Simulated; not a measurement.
# Ge2S2, r2SCAN: a self-consistent calculation at fixed positions

Program: an electronic-structure code (development build), plane waves with its own PAW datasets. The cell is a known structure type with other elements put in, then strained and with its atoms displaced. It was generated, and needn't be a real material.

## Input

Lengths are in Å, energies in eV and positions fractional. Keys for the starting density, mixing and convergence are left out.

```yaml
crystal:
  lattice:
    - [4.307269, 0.08477, 0.053649]
    - [2.048496, -4.775509, 0.03189]
    - [-0.048732, 0.00371, -3.622754]
  atoms:
    - { symbol: Ge, position: [0.086795, 0.848796, 0.80743] }
    - { symbol: Ge, position: [0.81027, 0.160777, 0.256532] }
    - { symbol: S, position: [0.363849, 0.249824, 0.671563] }
    - { symbol: S, position: [0.644553, 0.74091, 0.258349] }
kpoints:
  mp_grid: { grid: [5, 4, 5], shift: [0.5, 0.0, 0.5] }
magnetization:
  spin_polarized: false
scf:
  occupations: { method: fermi_dirac, width: 0.0143 }
  lower_state_search: "off"
hamiltonian:
  pseudopotentials: { kind: paw }
  xc: r2scan
basis:
  ecutwfc: 500
```

## Result

- Free energy: -10415.9848 eV per cell, -2603.9962 eV per atom (its zero depends on the PAW datasets)
- Energy extrapolated to zero smearing: -10415.9848 eV per cell
- Valence electrons: 40
- k-points at the start of the run: 51
- Spin: not polarised

Electrons near each atom are the smooth valence density's integral over a sphere (radii in Å: Ge 1.40, S 1.32). The spheres may overlap, only waves up to 11 Å⁻¹ are summed, and the values aren't ionic charges.

| Atom | Electrons |
|---|---|
| Ge 1 | 12.78 |
| Ge 2 | 12.98 |
| S 3 | 5.24 |
| S 4 | 5.23 |

Long-wave Fourier components of the smooth valence density, as the integral over the cell of the density times exp(-iG·r), in electrons:

| h k l | d, Å | Re | Im |
|---|---|---|---|
| 0 1 0 | 4.815 | 12.8 | -0.38 |
| 1 0 0 | 3.991 | 8.68 | 4.66 |
| 1 1 0 | 3.869 | 15.1 | 6.19 |
| 0 0 1 | 3.622 | 1.51 | -1.07 |
| 0 1 -1 | 2.898 | 12.2 | 3.79 |
| 0 1 1 | 2.890 | -8.76 | 4.25 |
| 1 0 -1 | 2.713 | -12.5 | -5.19 |
| 1 1 -1 | 2.677 | 7.68 | 1.48 |
| 1 0 1 | 2.652 | 18.8 | 2.56 |
| 1 -1 0 | 2.626 | -1.28 | -1.83 |
| 1 1 1 | 2.612 | -0.81 | -0.32 |
| 1 2 0 | 2.523 | 10.3 | 2.09 |
| 0 2 0 | 2.407 | -9.29 | 0.16 |
| 2 1 0 | 2.152 | 11.4 | 6.43 |

This state isn't known to be the ground state.
